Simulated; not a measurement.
# Be16O15N, LDA: a self-consistent calculation at fixed positions

Program: an electronic-structure code (development build), plane waves with its own PAW datasets. The cell is a slab in vacuum. It was generated, and needn't be a real material.

## Input

Lengths are in Å, energies in eV and positions fractional. Keys for the starting density, mixing and convergence are left out.

```yaml
crystal:
  lattice:
    - [10.8098476, 0.0, 0.0]
    - [-5.4049238, 9.36160263, 0.0]
    - [0.0, 0.0, 12.0]
  atoms:
    - { symbol: Be, position: [0.001590728, 0.000795364, 0.5] }
    - { symbol: Be, position: [0.0, 0.25, 0.5] }
    - { symbol: Be, position: [0.0, 0.5, 0.5] }
    - { symbol: Be, position: [0.0, 0.75, 0.5] }
    - { symbol: Be, position: [0.25, 0.0, 0.5] }
    - { symbol: Be, position: [0.25, 0.25, 0.5] }
    - { symbol: Be, position: [0.25, 0.5, 0.5] }
    - { symbol: Be, position: [0.25, 0.75, 0.5] }
    - { symbol: Be, position: [0.5, 0.0, 0.5] }
    - { symbol: Be, position: [0.5, 0.25, 0.5] }
    - { symbol: Be, position: [0.5, 0.5, 0.5] }
    - { symbol: Be, position: [0.5, 0.75, 0.5] }
    - { symbol: Be, position: [0.749204636, 0.000795364, 0.5] }
    - { symbol: Be, position: [0.75, 0.25, 0.5] }
    - { symbol: Be, position: [0.75, 0.5, 0.5] }
    - { symbol: Be, position: [0.749204636, 0.748409272, 0.5] }
    - { symbol: O, position: [0.083333333, 0.166666667, 0.5] }
    - { symbol: O, position: [0.083333333, 0.416666667, 0.5] }
    - { symbol: O, position: [0.083333333, 0.666666667, 0.5] }
    - { symbol: O, position: [0.083333333, 0.916666667, 0.5] }
    - { symbol: O, position: [0.333333333, 0.166666667, 0.5] }
    - { symbol: O, position: [0.333333333, 0.416666667, 0.5] }
    - { symbol: O, position: [0.333333333, 0.666666667, 0.5] }
    - { symbol: O, position: [0.333333333, 0.916666667, 0.5] }
    - { symbol: O, position: [0.583333333, 0.166666667, 0.5] }
    - { symbol: O, position: [0.583333333, 0.416666667, 0.5] }
    - { symbol: O, position: [0.583333333, 0.666666667, 0.5] }
    - { symbol: O, position: [0.583333333, 0.916666667, 0.5] }
    - { symbol: O, position: [0.833333333, 0.166666667, 0.5] }
    - { symbol: O, position: [0.833333333, 0.416666667, 0.5] }
    - { symbol: O, position: [0.833333333, 0.666666667, 0.5] }
    - { symbol: "N", position: [0.833333333, 0.916666667, 0.5], spin: 1.0 }
kpoints:
  mp_grid: { grid: [2, 2, 1], shift: [0.0, 0.0, 0.0] }
magnetization:
  spin_polarized: true
scf:
  occupations: { method: gaussian, width: 0.0226 }
hamiltonian:
  pseudopotentials: { kind: paw }
  xc: lda
basis:
  ecutwfc: 420
```

## Result

- Free energy: -10154.7627 eV per cell, -317.3363 eV per atom (its zero depends on the PAW datasets)
- Energy extrapolated to zero smearing: -10154.7627 eV per cell
- Valence electrons: 127
- k-points at the start of the run: 2
- Spin: collinear
- Total spin moment of the cell: about 1.0 μB

Electrons near each atom are the smooth valence density's integral over a sphere (radii in Å: Be 1.31, O 0.95, N 1.02). The spheres may overlap, only waves up to 11 Å⁻¹ are summed, and the values aren't ionic charges. The spin moments are the program's own, from other spheres that don't overlap.

| Atom | Electrons | Spin moment, μB |
|---|---|---|
| Be 1 | 4.46 | 0.00 |
| Be 2 | 4.47 | 0.00 |
| Be 3 | 4.48 | 0.00 |
| Be 4 | 4.47 | 0.00 |
| Be 5 | 4.48 | 0.00 |
| Be 6 | 4.48 | 0.00 |
| Be 7 | 4.48 | 0.00 |
| Be 8 | 4.48 | 0.00 |
| Be 9 | 4.48 | 0.00 |
| Be 10 | 4.48 | 0.00 |
| Be 11 | 4.48 | 0.00 |
| Be 12 | 4.47 | 0.00 |
| Be 13 | 4.46 | 0.00 |
| Be 14 | 4.48 | 0.00 |
| Be 15 | 4.48 | 0.00 |
| Be 16 | 4.46 | 0.00 |
| O 17 | 5.87 | 0.01 |
| O 18 | 5.87 | 0.00 |
| O 19 | 5.87 | 0.00 |
| O 20 | 5.87 | 0.01 |
| O 21 | 5.87 | 0.00 |
| O 22 | 5.87 | 0.00 |
| O 23 | 5.87 | 0.00 |
| O 24 | 5.87 | 0.00 |
| O 25 | 5.87 | 0.00 |
| O 26 | 5.87 | 0.00 |
| O 27 | 5.87 | 0.01 |
| O 28 | 5.87 | 0.01 |
| O 29 | 5.87 | 0.01 |
| O 30 | 5.87 | 0.00 |
| O 31 | 5.87 | 0.01 |
| N 32 | 4.98 | 0.42 |

Long-wave Fourier components of the smooth valence density, as its integral over the cell times exp(-iG·r), in electrons:

| h k l | d, Å | Re | Im |
|---|---|---|---|
| 0 0 1 | 12.000 | -123 | 0.00 |
| 1 0 0 | 9.362 | -0.52 | -0.88 |
| 1 -1 0 | 9.362 | -0.88 | -0.52 |
| 0 1 0 | 9.362 | -0.88 | -0.52 |
| 1 0 1 | 7.381 | 0.52 | 0.88 |
| 1 0 -1 | 7.381 | 0.52 | 0.88 |
| 1 -1 1 | 7.381 | 0.88 | 0.52 |
| 1 -1 -1 | 7.381 | 0.88 | 0.52 |
| 0 1 1 | 7.381 | 0.88 | 0.52 |
| 0 1 -1 | 7.381 | 0.88 | 0.52 |
| 0 0 2 | 6.000 | 112 | 0.00 |
| 1 1 0 | 5.405 | 0.00 | -1.08 |
| 1 -2 0 | 5.405 | -1.08 | 0.00 |
| 2 -1 0 | 5.405 | 0.00 | -1.08 |

This state isn't known to be the ground state.
